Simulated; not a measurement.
# YS, PBE: a self-consistent calculation at fixed positions

Program: an electronic-structure code (development build), plane waves with its own PAW datasets. The cell is a known structure type with other elements put in, then strained and with its atoms displaced. It was generated, and needn't be a real material.

## Input

Lengths are in Å, energies in eV and positions fractional. Keys for the starting density, mixing and convergence are left out.

```yaml
crystal:
  lattice:
    - [-0.021386, 2.874267, 2.894421]
    - [2.887023, 0.006184, 2.866851]
    - [2.904803, 2.864478, -0.011597]
  atoms:
    - { symbol: "Y", position: [0.956333, 0.039092, 0.910598] }
    - { symbol: S, position: [0.43076, 0.473969, 0.555026] }
kpoints:
  mp_grid: { grid: [5, 5, 5], shift: [0.0, 0.5, 0.5] }
magnetization:
  spin_polarized: false
scf:
  occupations: { method: fermi_dirac }
  lower_state_search: "off"
hamiltonian:
  pseudopotentials: { kind: paw }
  xc: pbe
basis:
  ecutwfc: 420
```

## Result

- Free energy: -4754.1352 eV per cell, -2377.0676 eV per atom (its zero depends on the PAW datasets)
- Energy extrapolated to zero smearing: -4754.1092 eV per cell
- Valence electrons: 17
- k-points at the start of the run: 63
- Spin: not polarised

Electrons near each atom are the smooth valence density's integral over a sphere (radii in Å: Y 1.40, S 1.32). The spheres may overlap, only waves up to 11 Å⁻¹ are summed, and the values aren't ionic charges.

| Atom | Electrons |
|---|---|
| Y 1 | 8.92 |
| S 2 | 5.45 |

Long-wave Fourier components of the smooth valence density, as its integral over the cell times exp(-iG·r), in electrons:

| h k l | d, Å | Re | Im |
|---|---|---|---|
| 1 0 0 | 3.355 | 2.80 | 0.24 |
| 0 0 1 | 3.340 | 2.03 | 4.28 |
| 1 1 1 | 3.323 | 1.81 | 2.50 |
| 0 1 0 | 3.313 | 2.57 | -1.97 |
| 0 1 1 | 2.906 | 7.26 | 1.13 |
| 1 1 0 | 2.886 | 7.06 | 1.53 |
| 1 0 1 | 2.866 | 5.73 | 3.89 |
| 1 0 -1 | 2.062 | 3.57 | -0.19 |
| 1 -1 0 | 2.042 | 3.40 | 1.69 |
| 1 1 2 | 2.040 | 2.09 | 2.61 |
| 2 1 1 | 2.039 | 2.58 | 2.78 |
| 1 2 1 | 2.034 | 3.56 | 1.35 |
| 0 1 -1 | 2.028 | 2.77 | -1.67 |
| 1 -1 -1 | 1.757 | 1.86 | -0.24 |

This state isn't known to be the ground state.
